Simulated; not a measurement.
# WRe, HSE06: a self-consistent calculation at fixed positions

Program: an electronic-structure code (development build), plane waves with its own PAW datasets. The cell is a known structure type with other elements put in, at an estimated volume. It was generated, and needn't be a real material.

## Input

Lengths are in Å, energies in eV and positions fractional. Keys for the starting density, mixing and convergence are left out.

```yaml
crystal:
  lattice:
    - [0.0, 2.444401, 2.444401]
    - [2.444401, 0.0, 2.444401]
    - [2.444401, 2.444401, 0.0]
  atoms:
    - { symbol: W, position: [0.0, 0.0, 0.0] }
    - { symbol: Re, position: [0.5, 0.5, 0.5] }
kpoints:
  mp_grid: { grid: [4, 4, 4], shift: [0, 0, 0] }
magnetization:
  spin_polarized: false
scf:
  occupations: { method: gaussian, width: 0.2222 }
hamiltonian:
  pseudopotentials: { kind: paw }
  xc: hse06
basis:
  ecutwfc: 420
```

## Result

The hybrid ran on the mesh above. Its free energy and density were then corrected to a 6×6×6 mesh, by adding the change that a PBE run showed between the two meshes.

- Free energy: -21250.9929 eV per cell, -10625.4964 eV per atom (its zero depends on the PAW datasets)
- Valence electrons: 29
- k-points at the start of the run: 8
- Spin: not polarised

Electrons near each atom are the smooth valence density's integral over a sphere (radii in Å: W 1.40, Re 1.40). The spheres may overlap, only waves up to 11 Å⁻¹ are summed, and the values aren't ionic charges.

| Atom | Electrons |
|---|---|
| W 1 | 13.28 |
| Re 2 | 14.60 |

Long-wave Fourier components of the smooth valence density, as its integral over the cell times exp(-iG·r), in electrons:

| h k l | d, Å | Re | Im |
|---|---|---|---|
| 0 0 1 | 2.823 | -0.92 | 0.00 |
| 0 1 0 | 2.823 | -0.92 | 0.00 |
| 1 0 0 | 2.823 | -0.92 | 0.00 |
| 1 1 1 | 2.823 | -0.92 | 0.00 |
| 0 1 1 | 2.444 | 11.9 | 0.00 |
| 1 0 1 | 2.444 | 11.9 | 0.00 |
| 1 1 0 | 2.444 | 11.9 | 0.00 |
| 0 1 -1 | 1.728 | 6.05 | 0.00 |
| 1 0 -1 | 1.728 | 6.05 | 0.00 |
| 1 1 2 | 1.728 | 6.05 | 0.00 |
| 1 -1 0 | 1.728 | 6.05 | 0.00 |
| 1 2 1 | 1.728 | 6.05 | 0.00 |
| 2 1 1 | 1.728 | 6.05 | 0.00 |
| 0 1 2 | 1.474 | -0.42 | 0.00 |

This state isn't known to be the ground state.
